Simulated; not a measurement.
# La4Pb2Zn10, PBEsol: a self-consistent calculation at fixed positions

Program: an electronic-structure code (development build), plane waves with its own PAW datasets. The cell is strained, with displaced atoms. It was generated, and needn't be a real material.

## Input

Lengths are in Å, energies in eV and positions fractional. Keys for the starting density, mixing and convergence are left out.

```yaml
crystal:
  lattice:
    - [4.473041, -0.103537, 0.001795]
    - [2.427879, -8.53983, -0.046619]
    - [-0.003614, -0.051769, -9.482755]
  atoms:
    - { symbol: La, position: [0.799315, 0.413657, 0.757998] }
    - { symbol: La, position: [0.21793, 0.584685, 0.249481] }
    - { symbol: La, position: [0.979831, 0.001948, 0.008382] }
    - { symbol: La, position: [0.995447, 0.996358, 0.500401] }
    - { symbol: Pb, position: [0.44932, 0.119249, 0.75319] }
    - { symbol: Pb, position: [0.542337, 0.891973, 0.251168] }
    - { symbol: Zn, position: [0.18043, 0.630955, 0.890964] }
    - { symbol: Zn, position: [0.821441, 0.372733, 0.396589] }
    - { symbol: Zn, position: [0.805506, 0.372889, 0.117498] }
    - { symbol: Zn, position: [0.171731, 0.642517, 0.612162] }
    - { symbol: Zn, position: [0.346842, 0.314942, 0.982404] }
    - { symbol: Zn, position: [0.644351, 0.682908, 0.491648] }
    - { symbol: Zn, position: [0.653207, 0.682406, 0.012413] }
    - { symbol: Zn, position: [0.357806, 0.308268, 0.516825] }
    - { symbol: Zn, position: [0.603783, 0.788009, 0.756366] }
    - { symbol: Zn, position: [0.405885, 0.20443, 0.259485] }
kpoints:
  mp_grid: { grid: [4, 2, 2], shift: [0.5, 0.0, 0.5] }
magnetization:
  spin_polarized: false
scf:
  occupations: { method: cold, width: 0.1334 }
  lower_state_search: "off"
hamiltonian:
  pseudopotentials: { kind: paw }
  xc: pbesol
basis:
  ecutwfc: 420
```

## Result

- Free energy: -80969.8493 eV per cell, -5060.6156 eV per atom (its zero depends on the PAW datasets)
- Energy extrapolated to zero smearing: -80969.8412 eV per cell
- Valence electrons: 192
- k-points at the start of the run: 8
- Spin: not polarised

Electrons near each atom are the smooth valence density's integral over a sphere (radii in Å: La 1.40, Pb 1.40, Zn 1.40). The spheres may overlap, only waves up to 11 Å⁻¹ are summed, and the values aren't ionic charges.

| Atom | Electrons |
|---|---|
| La 1 | 8.23 |
| La 2 | 8.20 |
| La 3 | 8.15 |
| La 4 | 8.16 |
| Pb 5 | 12.21 |
| Pb 6 | 12.23 |
| Zn 7 | 11.31 |
| Zn 8 | 11.28 |
| Zn 9 | 11.28 |
| Zn 10 | 11.29 |
| Zn 11 | 11.29 |
| Zn 12 | 11.31 |
| Zn 13 | 11.33 |
| Zn 14 | 11.32 |
| Zn 15 | 11.19 |
| Zn 16 | 11.19 |

Long-wave Fourier components of the smooth valence density, as its integral over the cell times exp(-iG·r), in electrons:

| h k l | d, Å | Re | Im |
|---|---|---|---|
| 0 0 1 | 9.482 | -0.08 | 0.52 |
| 0 1 0 | 8.481 | -20.9 | 0.06 |
| 0 1 1 | 6.356 | -14.8 | -0.49 |
| 0 1 -1 | 6.287 | 13.0 | 1.75 |
| 0 0 2 | 4.741 | 5.90 | 1.70 |
| 1 1 0 | 4.372 | -22.0 | 0.94 |
| 1 0 0 | 4.274 | -26.5 | 1.43 |
| 0 2 0 | 4.240 | -26.3 | -1.53 |
| 0 1 2 | 4.158 | -15.4 | 0.14 |
| 0 1 -2 | 4.119 | -18.8 | 1.01 |
| 1 1 1 | 3.973 | -10.2 | -0.71 |
| 1 1 -1 | 3.967 | 9.75 | 2.07 |
| 1 0 -1 | 3.902 | -8.27 | -0.37 |
| 1 0 1 | 3.891 | 8.01 | 1.78 |

This state isn't known to be the ground state.
